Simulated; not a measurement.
# P2O6Al2, HSE06: a self-consistent calculation at fixed positions

Program: an electronic-structure code (development build), plane waves with its own PAW datasets. The cell is a known structure type with other elements put in, at an estimated volume. It was generated, and needn't be a real material.

## Input

Lengths are in Å, energies in eV and positions fractional. Keys for the starting density, mixing and convergence are left out.

```yaml
crystal:
  lattice:
    - [2.479375, 4.294398, 0.0]
    - [-2.479375, 4.294398, 0.0]
    - [0.0, -2.862932, 4.118362]
  atoms:
    - { symbol: P, position: [0.0, 0.0, 0.0] }
    - { symbol: P, position: [0.5, 0.5, 0.5] }
    - { symbol: O, position: [0.4907, 0.4354, 0.8743] }
    - { symbol: O, position: [0.9482, 0.4907, 0.8743] }
    - { symbol: O, position: [0.4354, 0.9482, 0.8743] }
    - { symbol: O, position: [0.4482, 0.9354, 0.3743] }
    - { symbol: O, position: [0.9354, 0.9907, 0.3743] }
    - { symbol: O, position: [0.9907, 0.4482, 0.3743] }
    - { symbol: Al, position: [0.2222, 0.2222, 0.6666] }
    - { symbol: Al, position: [0.7222, 0.7222, 0.1666] }
kpoints:
  mp_grid: { grid: [3, 3, 3], shift: [0, 0, 0] }
magnetization:
  spin_polarized: false
scf:
  occupations: { method: gaussian, width: 0.2808 }
hamiltonian:
  pseudopotentials: { kind: paw }
  xc: hse06
basis:
  ecutwfc: 420
```

## Result

The hybrid ran on the mesh above. Its free energy and density were then corrected to a 5×5×5 mesh, by adding the change that a PBE run showed between the two meshes.

- Free energy: -5990.0984 eV per cell, -599.0098 eV per atom (its zero depends on the PAW datasets)
- Valence electrons: 52
- k-points at the start of the run: 6
- Spin: not polarised

Electrons near each atom are the smooth valence density's integral over a sphere (radii in Å: P 1.39, O 0.95, Al 1.40). The spheres may overlap, only waves up to 11 Å⁻¹ are summed, and the values aren't ionic charges.

| Atom | Electrons |
|---|---|
| P 1 | 4.10 |
| P 2 | 4.10 |
| O 3 | 5.87 |
| O 4 | 5.87 |
| O 5 | 5.87 |
| O 6 | 5.87 |
| O 7 | 5.87 |
| O 8 | 5.87 |
| Al 9 | 5.90 |
| Al 10 | 5.90 |

Long-wave Fourier components of the smooth valence density, as its integral over the cell times exp(-iG·r), in electrons:

| h k l | d, Å | Re | Im |
|---|---|---|---|
| 0 1 -1 | 3.526 | -5.16 | 6.37 |
| 1 0 -1 | 3.526 | -5.16 | 6.37 |
| 1 1 0 | 3.526 | -5.16 | -6.37 |
| 1 1 -2 | 2.507 | -2.50 | 5.76 |
| 0 1 1 | 2.507 | -2.50 | -5.76 |
| 1 0 1 | 2.507 | -2.50 | -5.76 |
| 1 2 -1 | 2.479 | -5.89 | 0.00 |
| 2 1 -1 | 2.479 | -5.89 | 0.00 |
| 1 -1 0 | 2.479 | -5.89 | 0.00 |
| 1 2 0 | 2.124 | 3.26 | -3.19 |
| 1 2 -2 | 2.124 | -3.26 | -3.19 |
| 2 1 0 | 2.124 | -3.26 | 3.19 |
| 2 1 -2 | 2.124 | 3.26 | 3.19 |
| 1 -1 1 | 2.124 | 3.26 | -3.19 |

This state isn't known to be the ground state.
